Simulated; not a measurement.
# Si2LuRu2, r2SCAN with spin-orbit coupling: a self-consistent calculation at fixed positions

Program: an electronic-structure code (development build), plane waves with its own PAW datasets. The cell is a known structure type with other elements put in, then strained and with its atoms displaced. It was generated, and needn't be a real material.

## Input

Lengths are in Å, energies in eV and positions fractional. Keys for the starting density, mixing and convergence are left out.

```yaml
crystal:
  lattice:
    - [-0.008729, 4.036858, -0.007157]
    - [4.042929, -0.008729, 0.003479]
    - [2.012831, 2.022847, -4.968207]
  atoms:
    - { symbol: Si, position: [0.379635, 0.3573, 0.280896] }
    - { symbol: Si, position: [0.63888, 0.646561, 0.742461] }
    - { symbol: Lu, position: [0.01775, 0.994622, 0.980328] }
    - { symbol: Ru, position: [0.72902, 0.252738, 0.512166] }
    - { symbol: Ru, position: [0.265751, 0.751175, 0.485241] }
kpoints:
  mp_grid: { grid: [5, 5, 4], shift: [0.0, 0.0, 0.0] }
magnetization:
  noncollinear: true
  spin_orbit: true
scf:
  occupations: { method: fermi_dirac }
hamiltonian:
  pseudopotentials: { kind: paw_fr }
  xc: r2scan
basis:
  ecutwfc: 500
```

## Result

- Free energy: -27769.2175 eV per cell, -5553.8435 eV per atom (its zero depends on the PAW datasets)
- Energy extrapolated to zero smearing: -27769.1805 eV per cell
- Valence electrons: 65
- k-points at the start of the run: 51
- Spin: spinor wavefunctions, with every site's spin moment under 0.01 μB

Electrons near each atom are the smooth valence density's integral over a sphere (radii in Å: Si 1.40, Lu 1.40, Ru 1.40). The spheres may overlap, only waves up to 11 Å⁻¹ are summed, and the values aren't ionic charges.

| Atom | Electrons |
|---|---|
| Si 1 | 4.31 |
| Si 2 | 4.04 |
| Lu 3 | 22.77 |
| Ru 4 | 15.69 |
| Ru 5 | 15.66 |

Long-wave Fourier components of the smooth valence density, as its integral over the cell times exp(-iG·r), in electrons:

| h k l | d, Å | Re | Im |
|---|---|---|---|
| 0 0 1 | 4.966 | -5.94 | 2.45 |
| 0 1 0 | 3.747 | 16.9 | 0.68 |
| 1 0 1 | 3.744 | 17.6 | 0.55 |
| 0 1 1 | 3.742 | 18.5 | 3.24 |
| 1 0 0 | 3.735 | 13.9 | -2.04 |
| 1 -1 0 | 2.863 | -0.04 | -3.06 |
| 1 1 1 | 2.850 | -0.03 | 0.23 |
| 1 0 2 | 2.564 | 17.3 | 1.90 |
| 0 1 -1 | 2.564 | 15.2 | -1.30 |
| 0 1 2 | 2.559 | 13.0 | 4.12 |
| 1 0 -1 | 2.556 | 19.3 | -3.56 |
| 1 -1 1 | 2.484 | 30.6 | 0.28 |
| 0 0 2 | 2.483 | 29.1 | 4.13 |
| 1 -1 -1 | 2.476 | 29.9 | -3.67 |

This state isn't known to be the ground state.
